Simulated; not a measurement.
# Cd3Ca3Pb3, a composed functional: a self-consistent calculation at fixed positions

Program: an electronic-structure code (development build), plane waves with its own PAW datasets. The cell is a known structure type with other elements put in, at an estimated volume. It was generated, and needn't be a real material.

## Input

Lengths are in Å, energies in eV and positions fractional. Keys for the starting density, mixing and convergence are left out.

```yaml
crystal:
  lattice:
    - [8.256947, 0.0, 0.0]
    - [-4.128474, 7.150727, 0.0]
    - [0.0, 0.0, 4.086899]
  atoms:
    - { symbol: Cd, position: [0.3333, 0.6667, 0.0] }
    - { symbol: Cd, position: [0.6667, 0.3333, 0.0] }
    - { symbol: Ca, position: [0.605, 0.0, 0.5] }
    - { symbol: Ca, position: [0.395, 0.395, 0.5] }
    - { symbol: Ca, position: [0.0, 0.605, 0.5] }
    - { symbol: Pb, position: [0.26, 0.0, 0.0] }
    - { symbol: Pb, position: [0.74, 0.74, 0.0] }
    - { symbol: Pb, position: [0.0, 0.26, 0.0] }
    - { symbol: Cd, position: [0.0, 0.0, 0.5] }
kpoints:
  mp_grid: { grid: [2, 2, 3], shift: [0, 0, 0] }
magnetization:
  spin_polarized: false
scf:
  occupations: { method: fermi_dirac, width: 0.0244 }
hamiltonian:
  pseudopotentials: { kind: paw }
  xc: { exchange: pbesol, correlation: pbesol, exx: { coeff: 0.076 } }
basis:
  ecutwfc: 420
```

## Result

The hybrid ran on the mesh above. Its free energy and density were then corrected to a 3×3×5 mesh, by adding the change that a PBEsol run showed between the two meshes.

- Free energy: -65267.8257 eV per cell, -7251.9806 eV per atom (its zero depends on the PAW datasets)
- Valence electrons: 132
- k-points at the start of the run: 6
- Spin: not polarised

Electrons near each atom are the smooth valence density's integral over a sphere (radii in Å: Cd 1.40, Ca 1.40, Pb 1.40). The spheres may overlap, only waves up to 11 Å⁻¹ are summed, and the values aren't ionic charges.

| Atom | Electrons |
|---|---|
| Cd 1 | 18.79 |
| Cd 2 | 18.79 |
| Ca 3 | 8.39 |
| Ca 4 | 8.39 |
| Ca 5 | 8.39 |
| Pb 6 | 12.10 |
| Pb 7 | 12.09 |
| Pb 8 | 12.10 |
| Cd 9 | 18.88 |

Long-wave Fourier components of the smooth valence density, as its integral over the cell times exp(-iG·r), in electrons:

| h k l | d, Å | Re | Im |
|---|---|---|---|
| 0 1 0 | 7.151 | 5.71 | 0.00 |
| 1 0 0 | 7.151 | 5.71 | 0.00 |
| 1 -1 0 | 7.151 | 5.69 | 0.00 |
| 1 1 0 | 4.128 | 27.8 | -5.54 |
| 2 -1 0 | 4.128 | 27.8 | 5.54 |
| 1 -2 0 | 4.128 | 27.8 | -5.54 |
| 0 0 1 | 4.087 | 24.4 | 0.00 |
| 0 2 0 | 3.575 | 0.75 | 0.00 |
| 2 0 0 | 3.575 | 0.75 | 0.00 |
| 2 -2 0 | 3.575 | 0.78 | 0.00 |
| 0 1 1 | 3.548 | -18.4 | 0.00 |
| 0 1 -1 | 3.548 | -18.4 | 0.00 |
| 1 0 1 | 3.548 | -18.4 | 0.00 |
| 1 0 -1 | 3.548 | -18.4 | 0.00 |

This state isn't known to be the ground state.
